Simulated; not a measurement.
# Sn2Y2Au4P2O8, PBE: a self-consistent calculation at fixed positions

Program: an electronic-structure code (development build), plane waves with its own PAW datasets. The cell is a stack of two films. It was generated, and needn't be a real material.

## Input

Lengths are in Å, energies in eV and positions fractional. Keys for the starting density, mixing and convergence are left out.

```yaml
crystal:
  lattice:
    - [4.616473, 0.059782, 0.042478]
    - [0.090804, 6.915092, -0.019228]
    - [0.080946, -0.024123, 8.749928]
  atoms:
    - { symbol: Sn, position: [0.096928, 0.731998, 0.077551] }
    - { symbol: Sn, position: [0.086788, 0.224193, 0.405725] }
    - { symbol: "Y", position: [0.592575, 0.501313, 0.237909] }
    - { symbol: "Y", position: [0.57879, 0.013266, 0.2557] }
    - { symbol: Au, position: [0.102088, 0.340171, 0.086945] }
    - { symbol: Au, position: [0.101755, 0.830297, 0.404101] }
    - { symbol: Au, position: [0.668474, 0.308427, 0.838107] }
    - { symbol: Au, position: [0.405271, 0.822488, 0.669275] }
    - { symbol: P, position: [0.828115, 0.808612, 0.901391] }
    - { symbol: P, position: [0.283298, 0.309381, 0.610072] }
    - { symbol: O, position: [0.740456, 0.652762, 0.812726] }
    - { symbol: O, position: [0.349603, 0.153032, 0.707989] }
    - { symbol: O, position: [0.628546, 0.981403, 0.873966] }
    - { symbol: O, position: [0.461339, 0.486961, 0.633133] }
    - { symbol: O, position: [0.117024, 0.868223, 0.89128] }
    - { symbol: O, position: [0.959655, 0.37631, 0.618464] }
    - { symbol: O, position: [0.874516, 0.746082, 0.582109] }
    - { symbol: O, position: [0.19716, 0.257623, 0.928507] }
kpoints:
  mp_grid: { grid: [4, 3, 2], shift: [0.5, 0.5, 0.5] }
magnetization:
  spin_polarized: false
scf:
  occupations: { method: fermi_dirac }
  lower_state_search: "off"
hamiltonian:
  pseudopotentials: { kind: paw }
  xc: pbe
basis:
  ecutwfc: 420
```

## Result

- Free energy: -78371.1905 eV per cell, -4353.9550 eV per atom (its zero depends on the PAW datasets)
- Energy extrapolated to zero smearing: -78371.0652 eV per cell
- Valence electrons: 184
- k-points at the start of the run: 12
- Spin: not polarised

Electrons near each atom are the smooth valence density's integral over a sphere (radii in Å: Sn 1.40, Y 1.40, Au 1.40, P 1.39, O 0.95). The spheres may overlap, only waves up to 11 Å⁻¹ are summed, and the values aren't ionic charges.

| Atom | Electrons |
|---|---|
| Sn 1 | 13.02 |
| Sn 2 | 12.74 |
| Y 3 | 8.88 |
| Y 4 | 8.89 |
| Au 5 | 19.21 |
| Au 6 | 18.08 |
| Au 7 | 17.75 |
| Au 8 | 17.71 |
| P 9 | 10.73 |
| P 10 | 9.74 |
| O 11 | 6.02 |
| O 12 | 6.03 |
| O 13 | 5.89 |
| O 14 | 5.87 |
| O 15 | 6.14 |
| O 16 | 5.83 |
| O 17 | 5.49 |
| O 18 | 6.11 |

Long-wave Fourier components of the smooth valence density, as its integral over the cell times exp(-iG·r), in electrons:

| h k l | d, Å | Re | Im |
|---|---|---|---|
| 0 0 1 | 8.749 | 3.73 | 16.3 |
| 0 1 0 | 6.913 | 0.35 | -0.19 |
| 0 1 -1 | 5.440 | -10.3 | -13.9 |
| 0 1 1 | 5.409 | -11.3 | -13.3 |
| 1 0 0 | 4.615 | 12.5 | -17.6 |
| 0 0 2 | 4.374 | -7.19 | 2.29 |
| 1 0 1 | 4.113 | -9.27 | -17.4 |
| 1 0 -1 | 4.051 | 15.0 | 35.6 |
| 1 1 0 | 3.885 | -1.39 | -8.36 |
| 1 -1 0 | 3.793 | -5.85 | -11.3 |
| 0 1 -2 | 3.706 | -9.89 | -20.5 |
| 0 1 2 | 3.687 | 6.40 | 23.4 |
| 1 1 1 | 3.567 | 0.29 | 12.9 |
| 1 1 -1 | 3.535 | -16.9 | 12.2 |

This state isn't known to be the ground state.
